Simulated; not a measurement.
# YSi2Ru3, revPBE: a self-consistent calculation at fixed positions

Program: an electronic-structure code (development build), plane waves with its own PAW datasets. The cell is a known structure type with other elements put in, then strained and with its atoms displaced. It was generated, and needn't be a real material.

## Input

Lengths are in Å, energies in eV and positions fractional. Keys for the starting density, mixing and convergence are left out.

```yaml
crystal:
  lattice:
    - [5.620829, -0.022604, -0.040488]
    - [-2.82999, 4.952849, 0.021395]
    - [-0.022368, 0.000734, 3.120362]
  atoms:
    - { symbol: "Y", position: [0.996581, 0.006865, 0.977165] }
    - { symbol: Si, position: [0.31885, 0.686638, 0.996552] }
    - { symbol: Si, position: [0.671613, 0.328656, 0.020607] }
    - { symbol: Ru, position: [0.502848, 0.975859, 0.527811] }
    - { symbol: Ru, position: [0.504055, 0.501899, 0.471909] }
    - { symbol: Ru, position: [0.99684, 0.500238, 0.526234] }
kpoints:
  mp_grid: { grid: [4, 4, 6], shift: [0.0, 0.0, 0.5] }
magnetization:
  spin_polarized: false
scf:
  occupations: { method: methfessel_paxton, width: 0.0437 }
  lower_state_search: "off"
hamiltonian:
  pseudopotentials: { kind: paw }
  xc: revpbe
basis:
  ecutwfc: 420
```

## Result

- Free energy: -22782.6444 eV per cell, -3797.1074 eV per atom (its zero depends on the PAW datasets)
- Energy extrapolated to zero smearing: -22782.6444 eV per cell
- Valence electrons: 67
- k-points at the start of the run: 48
- Spin: not polarised

Electrons near each atom are the smooth valence density's integral over a sphere (radii in Å: Y 1.40, Si 1.40, Ru 1.40). The spheres may overlap, only waves up to 11 Å⁻¹ are summed, and the values aren't ionic charges.

| Atom | Electrons |
|---|---|
| Y 1 | 8.91 |
| Si 2 | 5.30 |
| Si 3 | 4.81 |
| Ru 4 | 15.96 |
| Ru 5 | 15.66 |
| Ru 6 | 15.94 |

Long-wave Fourier components of the smooth valence density, as its integral over the cell times exp(-iG·r), in electrons:

| h k l | d, Å | Re | Im |
|---|---|---|---|
| 0 1 0 | 4.941 | -7.51 | 1.95 |
| 1 -1 0 | 4.902 | -8.02 | 2.04 |
| 1 0 0 | 4.869 | -7.38 | 0.93 |
| 0 0 1 | 3.120 | -21.9 | 2.32 |
| 1 -2 0 | 2.852 | -2.20 | 4.01 |
| 1 1 0 | 2.832 | -2.56 | -1.93 |
| 2 -1 0 | 2.810 | -2.83 | -1.06 |
| 1 -1 -1 | 2.647 | 12.3 | 2.86 |
| 1 0 -1 | 2.642 | 12.1 | -2.58 |
| 0 1 1 | 2.639 | 12.0 | 0.74 |
| 0 1 -1 | 2.638 | 12.6 | -3.81 |
| 1 -1 1 | 2.617 | 11.4 | -4.59 |
| 1 0 1 | 2.612 | 12.1 | 1.63 |
| 0 2 0 | 2.471 | 26.5 | 1.94 |

This state isn't known to be the ground state.
